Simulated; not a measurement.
# As2S8Tb2, a composed functional: a self-consistent calculation at fixed positions

Program: an electronic-structure code (development build), plane waves with its own PAW datasets. The cell is a known structure type with other elements put in, at an estimated volume. It was generated, and needn't be a real material.

## Input

Lengths are in Å, energies in eV and positions fractional. Keys for the starting density, mixing and convergence are left out.

```yaml
crystal:
  lattice:
    - [-4.169664, 4.169664, 3.716823]
    - [4.169664, -4.169664, 3.716823]
    - [4.169664, 4.169664, -3.716823]
  atoms:
    - { symbol: As, position: [0.5, 0.5, 0.0] }
    - { symbol: As, position: [0.25, 0.75, 0.5] }
    - { symbol: S, position: [0.511, 0.33, 0.181] }
    - { symbol: S, position: [0.08, 0.399, 0.319] }
    - { symbol: S, position: [0.149, 0.33, 0.819] }
    - { symbol: S, position: [0.08, 0.761, 0.681] }
    - { symbol: S, position: [0.239, 0.92, 0.319] }
    - { symbol: S, position: [0.67, 0.489, 0.819] }
    - { symbol: S, position: [0.601, 0.92, 0.681] }
    - { symbol: S, position: [0.67, 0.851, 0.181] }
    - { symbol: Tb, position: [0.0, 0.0, 0.0] }
    - { symbol: Tb, position: [0.75, 0.25, 0.5] }
kpoints:
  mp_grid: { grid: [3, 3, 3], shift: [0.0, 0.0, 0.0] }
magnetization:
  spin_polarized: false
scf:
  occupations: { method: methfessel_paxton, width: 0.1033 }
  lower_state_search: "off"
hamiltonian:
  pseudopotentials: { kind: paw }
  xc:
    exchange: { pbe: { weight: 1.0, kappa: 0.495, mu: 0.2635 } }
    correlation: lda
basis:
  ecutwfc: 420
```

## Result

- Free energy: -37287.9142 eV per cell, -3107.3262 eV per atom (its zero depends on the PAW datasets)
- Energy extrapolated to zero smearing: -37287.9262 eV per cell
- Valence electrons: 116
- k-points at the start of the run: 6
- Spin: not polarised

Electrons near each atom are the smooth valence density's integral over a sphere (radii in Å: As 1.40, S 1.32, Tb 1.40). The spheres may overlap, only waves up to 11 Å⁻¹ are summed, and the values aren't ionic charges.

| Atom | Electrons |
|---|---|
| As 1 | 15.76 |
| As 2 | 15.76 |
| S 3 | 5.72 |
| S 4 | 5.72 |
| S 5 | 5.72 |
| S 6 | 5.72 |
| S 7 | 5.72 |
| S 8 | 5.72 |
| S 9 | 5.72 |
| S 10 | 5.72 |
| Tb 11 | 16.84 |
| Tb 12 | 16.84 |

Long-wave Fourier components of the smooth valence density, as its integral over the cell times exp(-iG·r), in electrons:

| h k l | d, Å | Re | Im |
|---|---|---|---|
| 1 0 -1 | 5.549 | 1.24 | -1.24 |
| 0 1 0 | 5.549 | 1.24 | -1.24 |
| 0 1 -1 | 5.549 | 1.24 | 1.24 |
| 1 0 0 | 5.549 | 1.24 | 1.24 |
| 1 -1 1 | 4.170 | 57.2 | 0.00 |
| 1 -1 -1 | 4.170 | 57.2 | 0.00 |
| 2 -1 -1 | 3.333 | -3.20 | -3.20 |
| 0 1 1 | 3.333 | -3.20 | -3.20 |
| 0 1 -2 | 3.333 | -3.20 | 3.20 |
| 1 0 -2 | 3.333 | -3.20 | -3.20 |
| 1 -2 0 | 3.333 | -3.20 | 3.20 |
| 1 -2 1 | 3.333 | -3.20 | -3.20 |
| 2 -1 0 | 3.333 | -3.20 | 3.20 |
| 1 0 1 | 3.333 | -3.20 | 3.20 |

A later search on this cell and these settings reached a state 32 meV per atom lower, so the state above isn't the ground state.
